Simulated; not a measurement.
# Rb2LiCuS6, PBE: a self-consistent calculation at fixed positions

Program: an electronic-structure code (development build), plane waves with its own PAW datasets. The cell is a known structure type with other elements put in, at an estimated volume. It was generated, and needn't be a real material.

## Input

Lengths are in Å, energies in eV and positions fractional. Keys for the starting density, mixing and convergence are left out.

```yaml
crystal:
  lattice:
    - [0.0, 4.53081011, 4.53081011]
    - [4.53081011, 0.0, 4.53081011]
    - [4.53081011, 4.53081011, 0.0]
  atoms:
    - { symbol: Rb, position: [0.25, 0.25, 0.25] }
    - { symbol: Rb, position: [0.75, 0.75, 0.75] }
    - { symbol: Li, position: [0.5, 0.5, 0.5] }
    - { symbol: Cu, position: [0.0, 0.0, 0.0] }
    - { symbol: S, position: [0.77, 0.23, 0.23] }
    - { symbol: S, position: [0.23, 0.77, 0.23] }
    - { symbol: S, position: [0.23, 0.77, 0.77] }
    - { symbol: S, position: [0.77, 0.23, 0.77] }
    - { symbol: S, position: [0.23, 0.23, 0.77] }
    - { symbol: S, position: [0.77, 0.77, 0.23] }
kpoints:
  mp_grid: { grid: [4, 4, 4], shift: [0.0, 0.0, 0.0] }
magnetization:
  spin_polarized: false
scf:
  occupations: { method: fermi_dirac }
hamiltonian:
  pseudopotentials: { kind: paw }
  xc: pbe
basis:
  ecutwfc: 420
```

## Result

- Free energy: -18775.6341 eV per cell, -1877.5634 eV per atom (its zero depends on the PAW datasets)
- Energy extrapolated to zero smearing: -18775.5039 eV per cell
- Valence electrons: 76
- k-points at the start of the run: 8
- Spin: not polarised

Electrons near each atom are the smooth valence density's integral over a sphere (radii in Å: Rb 1.40, Li 1.40, Cu 1.40, S 1.32). The spheres may overlap, only waves up to 11 Å⁻¹ are summed, and the values aren't ionic charges.

| Atom | Electrons |
|---|---|
| Rb 1 | 7.55 |
| Rb 2 | 7.55 |
| Li 3 | 2.99 |
| Cu 4 | 20.40 |
| S 5 | 5.29 |
| S 6 | 5.29 |
| S 7 | 5.29 |
| S 8 | 5.29 |
| S 9 | 5.29 |
| S 10 | 5.29 |

Long-wave Fourier components of the smooth valence density, as its integral over the cell times exp(-iG·r), in electrons:

| h k l | d, Å | Re | Im |
|---|---|---|---|
| 0 0 1 | 5.232 | 18.1 | 0.00 |
| 0 1 0 | 5.232 | 18.1 | 0.00 |
| 1 0 0 | 5.232 | 18.1 | 0.00 |
| 1 1 1 | 5.232 | 18.1 | 0.00 |
| 0 1 1 | 4.531 | 15.0 | 0.00 |
| 1 0 1 | 4.531 | 15.0 | 0.00 |
| 1 1 0 | 4.531 | 15.0 | 0.00 |
| 0 1 -1 | 3.204 | 20.3 | 0.00 |
| 1 0 -1 | 3.204 | 20.3 | 0.00 |
| 1 1 2 | 3.204 | 20.3 | 0.00 |
| 1 -1 0 | 3.204 | 20.3 | 0.00 |
| 1 2 1 | 3.204 | 20.3 | 0.00 |
| 2 1 1 | 3.204 | 20.3 | 0.00 |
| 1 1 -1 | 2.732 | 11.6 | 0.00 |

This state isn't known to be the ground state.
